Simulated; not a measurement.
# AuZn2Cu, a composed functional: a self-consistent calculation at fixed positions

Program: an electronic-structure code (development build), plane waves with its own PAW datasets. The cell matches entry 1510117 of the Crystallography Open Database, at 0.990 times its volume per atom.

## Input

Lengths are in Å, energies in eV and positions fractional. Keys for the starting density, mixing and convergence are left out.

```yaml
crystal:
  lattice:
    - [0.0, 3.044904, 3.044904]
    - [3.044904, 0.0, 3.044904]
    - [3.044904, 3.044904, 0.0]
  atoms:
    - { symbol: Au, position: [0.0, 0.0, 0.0] }
    - { symbol: Zn, position: [0.25, 0.25, 0.25] }
    - { symbol: Zn, position: [0.75, 0.75, 0.75] }
    - { symbol: Cu, position: [0.5, 0.5, 0.5] }
kpoints:
  mp_grid: { grid: [5, 5, 5], shift: [0.0, 0.0, 0.0] }
magnetization:
  spin_polarized: false
scf:
  occupations: { method: gaussian, width: 0.0478 }
  lower_state_search: "off"
hamiltonian:
  pseudopotentials: { kind: paw }
  xc: { exchange: r2scan, correlation: pbesol }
basis:
  ecutwfc: 500
```

## Result

- Free energy: -26475.1846 eV per cell, -6618.7962 eV per atom (its zero depends on the PAW datasets)
- Energy extrapolated to zero smearing: -26475.1820 eV per cell
- Valence electrons: 62
- k-points at the start of the run: 10
- Spin: not polarised

Electrons near each atom are the smooth valence density's integral over a sphere (radii in Å: Au 1.40, Zn 1.40, Cu 1.40). The spheres may overlap, only waves up to 11 Å⁻¹ are summed, and the values aren't ionic charges.

| Atom | Electrons |
|---|---|
| Au 1 | 18.13 |
| Zn 2 | 11.46 |
| Zn 3 | 11.46 |
| Cu 4 | 18.58 |

Long-wave Fourier components of the smooth valence density, as its integral over the cell times exp(-iG·r), in electrons:

| h k l | d, Å | Re | Im |
|---|---|---|---|
| 0 0 1 | 3.516 | -2.29 | 0.00 |
| 0 1 0 | 3.516 | -2.29 | 0.00 |
| 1 0 0 | 3.516 | -2.29 | 0.00 |
| 1 1 1 | 3.516 | -2.29 | 0.00 |
| 0 1 1 | 3.045 | 9.56 | 0.00 |
| 1 0 1 | 3.045 | 9.56 | 0.00 |
| 1 1 0 | 3.045 | 9.56 | 0.00 |
| 1 2 1 | 2.153 | 33.5 | 0.00 |
| 2 1 1 | 2.153 | 33.5 | 0.00 |
| 0 1 -1 | 2.153 | 33.5 | 0.00 |
| 1 0 -1 | 2.153 | 33.5 | 0.00 |
| 1 1 2 | 2.153 | 33.5 | 0.00 |
| 1 -1 0 | 2.153 | 33.5 | 0.00 |
| 0 1 2 | 1.836 | -4.61 | 0.00 |

This state isn't known to be the ground state.
